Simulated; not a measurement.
# BrBi2NiO4, PBE +U: a self-consistent calculation at fixed positions

Program: an electronic-structure code (development build), plane waves with its own PAW datasets. The cell is a known structure type with other elements put in, then strained and with its atoms displaced. It was generated, and needn't be a real material.

## Input

Lengths are in Å, energies in eV and positions fractional. Keys for the starting density, mixing and convergence are left out.

```yaml
crystal:
  lattice:
    - [3.784461, -0.081765, -0.113584]
    - [-0.081765, 3.725348, 0.009438]
    - [-0.278575, 0.023147, 9.038503]
  atoms:
    - { symbol: Br, position: [0.044491, 0.105396, 0.494782] }
    - { symbol: Bi, position: [0.497829, 0.440691, 0.714409] }
    - { symbol: Bi, position: [0.458626, 0.517272, 0.25235] }
    - { symbol: Ni, position: [0.999678, 0.003011, 0.013559], spin: 2.0 }
    - { symbol: O, position: [0.47692, 0.042148, 0.887823] }
    - { symbol: O, position: [0.995296, 0.475925, 0.85067] }
    - { symbol: O, position: [0.536414, 0.024407, 0.146948] }
    - { symbol: O, position: [0.042034, 0.515189, 0.148351] }
kpoints:
  mp_grid: { grid: [5, 5, 2], shift: [0.5, 0.0, 0.5] }
magnetization:
  spin_polarized: true
scf:
  occupations: { method: gaussian, width: 0.0277 }
hamiltonian:
  pseudopotentials: { kind: paw }
  xc: pbe
  hubbard:
    projectors: all-electron-ortho-atomic
    sites: [{ species: Ni, l: d, u: 7.57, j: 0.79 }]
    double_counting: amf
basis:
  ecutwfc: 420
```

## Result

- Free energy: -35682.8494 eV per cell, -4460.3562 eV per atom (its zero depends on the PAW datasets)
- Energy extrapolated to zero smearing: -35682.8491 eV per cell
- Valence electrons: 79
- k-points at the start of the run: 25
- Spin: collinear
- Total spin moment of the cell: about 0.8 μB

Electrons near each atom are the smooth valence density's integral over a sphere (radii in Å: Br 1.40, Bi 1.40, Ni 1.38, O 0.95). The spheres may overlap, only waves up to 11 Å⁻¹ are summed, and the values aren't ionic charges. The spin moments are the program's own, from other spheres that don't overlap.

| Atom | Electrons | Spin moment, μB |
|---|---|---|
| Br 1 | 6.13 | 0.02 |
| Bi 2 | 12.76 | 0.00 |
| Bi 3 | 13.42 | 0.00 |
| Ni 4 | 16.96 | 0.07 |
| O 5 | 5.54 | 0.32 |
| O 6 | 5.56 | 0.26 |
| O 7 | 5.71 | 0.10 |
| O 8 | 5.88 | 0.03 |

Eigenvalues of the Hubbard occupation matrices (spin up; spin down):

- Ni 4 3d: 0.06 1.00 1.00 1.00 1.00; 0.05 0.95 0.99 1.00 1.00

Long-wave Fourier components of the smooth valence density, as its integral over the cell times exp(-iG·r), in electrons:

| h k l | d, Å | Re | Im |
|---|---|---|---|
| 0 0 1 | 9.026 | 22.5 | -2.88 |
| 0 0 2 | 4.513 | -4.31 | -6.47 |
| 1 0 0 | 3.776 | -0.34 | -4.38 |
| 0 1 0 | 3.723 | -0.88 | -7.44 |
| 1 0 -1 | 3.562 | 14.1 | 1.12 |
| 0 1 1 | 3.445 | 19.3 | -0.23 |
| 0 1 -1 | 3.438 | 8.86 | 2.36 |
| 1 0 1 | 3.411 | 10.1 | -0.05 |
| 0 0 3 | 3.009 | 0.36 | 0.21 |
| 1 0 -2 | 2.987 | 27.9 | 0.26 |
| 0 1 2 | 2.876 | 31.1 | 0.50 |
| 0 1 -2 | 2.867 | 30.3 | -0.88 |
| 1 0 2 | 2.813 | 27.1 | 1.87 |
| 1 -1 0 | 2.711 | 11.7 | 1.06 |

This state isn't known to be the ground state.
